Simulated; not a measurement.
# P2K6Be, r2SCAN: a self-consistent calculation at fixed positions

Program: an electronic-structure code (development build), plane waves with its own PAW datasets. The cell is a crystal's, with a point defect. It was generated, and needn't be a real material.

## Input

Lengths are in Å, energies in eV and positions fractional. Keys for the starting density, mixing and convergence are left out.

```yaml
crystal:
  lattice:
    - [2.980974, 4.836768, 0.052556]
    - [-2.806772, 4.736193, 0.135345]
    - [-0.1462, 0.191579, 10.047901]
  atoms:
    - { symbol: P, position: [0.353793, 0.337586, 0.242076] }
    - { symbol: P, position: [0.680551, 0.673508, 0.751802] }
    - { symbol: K, position: [0.322147, 0.338846, 0.579487] }
    - { symbol: K, position: [0.673265, 0.672308, 0.075595] }
    - { symbol: K, position: [0.335705, 0.341296, 0.918984] }
    - { symbol: K, position: [0.651763, 0.673175, 0.419898] }
    - { symbol: K, position: [0.021496, 0.987138, 0.246942] }
    - { symbol: K, position: [0.996832, 0.015526, 0.744357] }
    - { symbol: Be, position: [0.010057, 0.887971, 0.983773] }
kpoints:
  mp_grid: { grid: [4, 4, 2], shift: [0.5, 0.5, 0.5] }
magnetization:
  spin_polarized: false
scf:
  occupations: { method: fermi_dirac }
  lower_state_search: "off"
hamiltonian:
  pseudopotentials: { kind: paw }
  xc: r2scan
total_charge: 2
basis:
  ecutwfc: 500
```

## Result

- Free energy: -10873.2872 eV per cell, -1208.1430 eV per atom (its zero depends on the PAW datasets)
- Energy extrapolated to zero smearing: -10873.1021 eV per cell
- Valence electrons: 64
- k-points at the start of the run: 16
- Spin: not polarised

Electrons near each atom are the smooth valence density's integral over a sphere (radii in Å: P 1.39, K 1.40, Be 1.31). The spheres may overlap, only waves up to 11 Å⁻¹ are summed, and the values aren't ionic charges.

| Atom | Electrons |
|---|---|
| P 1 | 4.04 |
| P 2 | 4.05 |
| K 3 | 7.80 |
| K 4 | 7.84 |
| K 5 | 7.84 |
| K 6 | 7.80 |
| K 7 | 7.85 |
| K 8 | 7.88 |
| Be 9 | 1.23 |

Long-wave Fourier components of the smooth valence density, as its integral over the cell times exp(-iG·r), in electrons:

| h k l | d, Å | Re | Im |
|---|---|---|---|
| 0 0 1 | 10.039 | 2.10 | 0.40 |
| 1 0 0 | 5.030 | -2.70 | -0.84 |
| 0 0 2 | 5.019 | -5.07 | -0.51 |
| 0 1 0 | 4.871 | -2.83 | 1.33 |
| 1 1 0 | 4.782 | -2.58 | 0.48 |
| 1 0 -1 | 4.507 | -3.03 | -0.43 |
| 1 0 1 | 4.488 | 5.16 | 1.53 |
| 0 1 1 | 4.462 | 6.59 | 0.49 |
| 1 1 1 | 4.385 | -4.47 | 0.53 |
| 0 1 -1 | 4.306 | -5.63 | 0.95 |
| 1 1 -1 | 4.252 | 5.50 | 1.98 |
| 0 1 2 | 3.577 | -15.4 | 0.36 |
| 1 0 -2 | 3.562 | -14.4 | 1.85 |
| 1 0 2 | 3.544 | -14.7 | -0.98 |

This state isn't known to be the ground state.
